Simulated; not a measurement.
# Te2OsSc6, r2SCAN with spin-orbit coupling: a self-consistent calculation at fixed positions

Program: an electronic-structure code (development build), plane waves with its own PAW datasets. The cell is strained, with displaced atoms. It was generated, and needn't be a real material.

## Input

Lengths are in Å, energies in eV and positions fractional. Keys for the starting density, mixing and convergence are left out.

```yaml
crystal:
  lattice:
    - [7.834014, 0.04136, 0.025648]
    - [-3.881188, 6.783917, -0.033662]
    - [0.012994, -0.01219, 3.867708]
  atoms:
    - { symbol: Te, position: [0.325206, 0.675433, 0.97652] }
    - { symbol: Te, position: [0.670714, 0.333207, 0.983726] }
    - { symbol: Os, position: [0.997151, 0.004503, 0.494432] }
    - { symbol: Sc, position: [0.602415, 0.007127, 0.512425] }
    - { symbol: Sc, position: [0.356681, 0.378141, 0.530032] }
    - { symbol: Sc, position: [0.008103, 0.608569, 0.502857] }
    - { symbol: Sc, position: [0.232815, 0.995531, 0.005936] }
    - { symbol: Sc, position: [0.764616, 0.757121, 0.024786] }
    - { symbol: Sc, position: [0.987092, 0.227159, 0.995472] }
kpoints:
  mp_grid: { grid: [3, 3, 5], shift: [0.0, 0.0, 0.0] }
magnetization:
  noncollinear: true
  spin_orbit: true
scf:
  occupations: { method: fermi_dirac }
hamiltonian:
  pseudopotentials: { kind: paw_fr }
  xc: r2scan
basis:
  ecutwfc: 500
```

## Result

- Free energy: -38186.1977 eV per cell, -4242.9109 eV per atom (its zero depends on the PAW datasets)
- Energy extrapolated to zero smearing: -38186.0511 eV per cell
- Valence electrons: 114
- k-points at the start of the run: 23
- Spin: spinor wavefunctions, with every site's spin moment under 0.01 μB

Electrons near each atom are the smooth valence density's integral over a sphere (radii in Å: Te 1.40, Os 1.40, Sc 1.40). The spheres may overlap, only waves up to 11 Å⁻¹ are summed, and the values aren't ionic charges.

| Atom | Electrons |
|---|---|
| Te 1 | 14.28 |
| Te 2 | 14.26 |
| Os 3 | 14.97 |
| Sc 4 | 9.43 |
| Sc 5 | 9.42 |
| Sc 6 | 9.44 |
| Sc 7 | 9.62 |
| Sc 8 | 9.56 |
| Sc 9 | 9.68 |

Long-wave Fourier components of the smooth valence density, as the integral over the cell of the density times exp(-iG·r), in electrons:

| h k l | d, Å | Re | Im |
|---|---|---|---|
| 1 0 0 | 6.820 | 8.71 | -1.38 |
| 0 1 0 | 6.804 | 7.61 | -0.71 |
| 1 -1 0 | 6.758 | 3.45 | 0.63 |
| 1 1 0 | 3.944 | 17.2 | 3.15 |
| 2 -1 0 | 3.917 | 19.7 | -2.28 |
| 1 -2 0 | 3.908 | 16.2 | 4.59 |
| 0 0 1 | 3.868 | 11.1 | 3.36 |
| 2 0 0 | 3.410 | -1.17 | 0.30 |
| 0 2 0 | 3.402 | 0.66 | -1.44 |
| 2 -2 0 | 3.379 | 6.60 | 1.45 |
| 0 1 -1 | 3.372 | -10.0 | 3.70 |
| 1 -1 1 | 3.370 | -10.5 | -4.18 |
| 1 0 1 | 3.368 | -6.76 | -0.86 |
| 1 0 -1 | 3.361 | -10.6 | 4.40 |

This state isn't known to be the ground state.
